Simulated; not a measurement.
# O8As2Pr2, a composed functional: a self-consistent calculation at fixed positions

Program: an electronic-structure code (development build), plane waves with its own PAW datasets. The cell is a known structure type with other elements put in, at an estimated volume. It was generated, and needn't be a real material.

## Input

Lengths are in Å, energies in eV and positions fractional. Keys for the starting density, mixing and convergence are left out.

```yaml
crystal:
  lattice:
    - [-3.6287849, 3.6287849, 3.23602851]
    - [3.6287849, -3.6287849, 3.23602851]
    - [3.6287849, 3.6287849, -3.23602851]
  atoms:
    - { symbol: O, position: [0.508, 0.327, 0.181] }
    - { symbol: O, position: [0.077, 0.396, 0.319] }
    - { symbol: O, position: [0.146, 0.327, 0.819] }
    - { symbol: O, position: [0.077, 0.758, 0.681] }
    - { symbol: O, position: [0.242, 0.923, 0.319] }
    - { symbol: O, position: [0.673, 0.492, 0.819] }
    - { symbol: O, position: [0.604, 0.923, 0.681] }
    - { symbol: O, position: [0.673, 0.854, 0.181] }
    - { symbol: As, position: [0.5, 0.5, 0.0] }
    - { symbol: As, position: [0.25, 0.75, 0.5] }
    - { symbol: Pr, position: [0.0, 0.0, 0.0] }
    - { symbol: Pr, position: [0.75, 0.25, 0.5] }
kpoints:
  mp_grid: { grid: [4, 4, 4], shift: [0.5, 0.5, 0.5] }
magnetization:
  spin_polarized: false
scf:
  occupations: { method: fermi_dirac }
  lower_state_search: "off"
hamiltonian:
  pseudopotentials: { kind: paw }
  xc: { exchange: b88, correlation: lda }
basis:
  ecutwfc: 420
```

## Result

- Free energy: -28481.2806 eV per cell, -2373.4400 eV per atom (its zero depends on the PAW datasets)
- Energy extrapolated to zero smearing: -28480.8161 eV per cell
- Valence electrons: 104
- k-points at the start of the run: 11
- Spin: not polarised

Electrons near each atom are the smooth valence density's integral over a sphere (radii in Å: O 0.95, As 1.40, Pr 1.40). The spheres may overlap, only waves up to 11 Å⁻¹ are summed, and the values aren't ionic charges.

| Atom | Electrons |
|---|---|
| O 1 | 5.80 |
| O 2 | 5.80 |
| O 3 | 5.80 |
| O 4 | 5.80 |
| O 5 | 5.80 |
| O 6 | 5.80 |
| O 7 | 5.80 |
| O 8 | 5.80 |
| As 9 | 16.30 |
| As 10 | 16.30 |
| Pr 11 | 10.42 |
| Pr 12 | 10.42 |

Long-wave Fourier components of the smooth valence density, as its integral over the cell times exp(-iG·r), in electrons:

| h k l | d, Å | Re | Im |
|---|---|---|---|
| 0 1 0 | 4.830 | -4.89 | 4.89 |
| 0 1 -1 | 4.830 | -4.89 | -4.89 |
| 1 0 0 | 4.830 | -4.89 | -4.89 |
| 1 0 -1 | 4.830 | -4.89 | 4.89 |
| 1 -1 -1 | 3.629 | 42.8 | 0.00 |
| 1 -1 1 | 3.629 | 42.8 | 0.00 |
| 0 1 1 | 2.901 | -11.6 | -11.6 |
| 1 0 1 | 2.901 | -11.6 | 11.6 |
| 1 0 -2 | 2.901 | -11.6 | -11.6 |
| 1 -2 0 | 2.901 | -11.6 | 11.6 |
| 1 -2 1 | 2.901 | -11.6 | -11.6 |
| 2 -1 0 | 2.901 | -11.6 | 11.6 |
| 2 -1 -1 | 2.901 | -11.6 | -11.6 |
| 0 1 -2 | 2.901 | -11.6 | 11.6 |

This state isn't known to be the ground state.
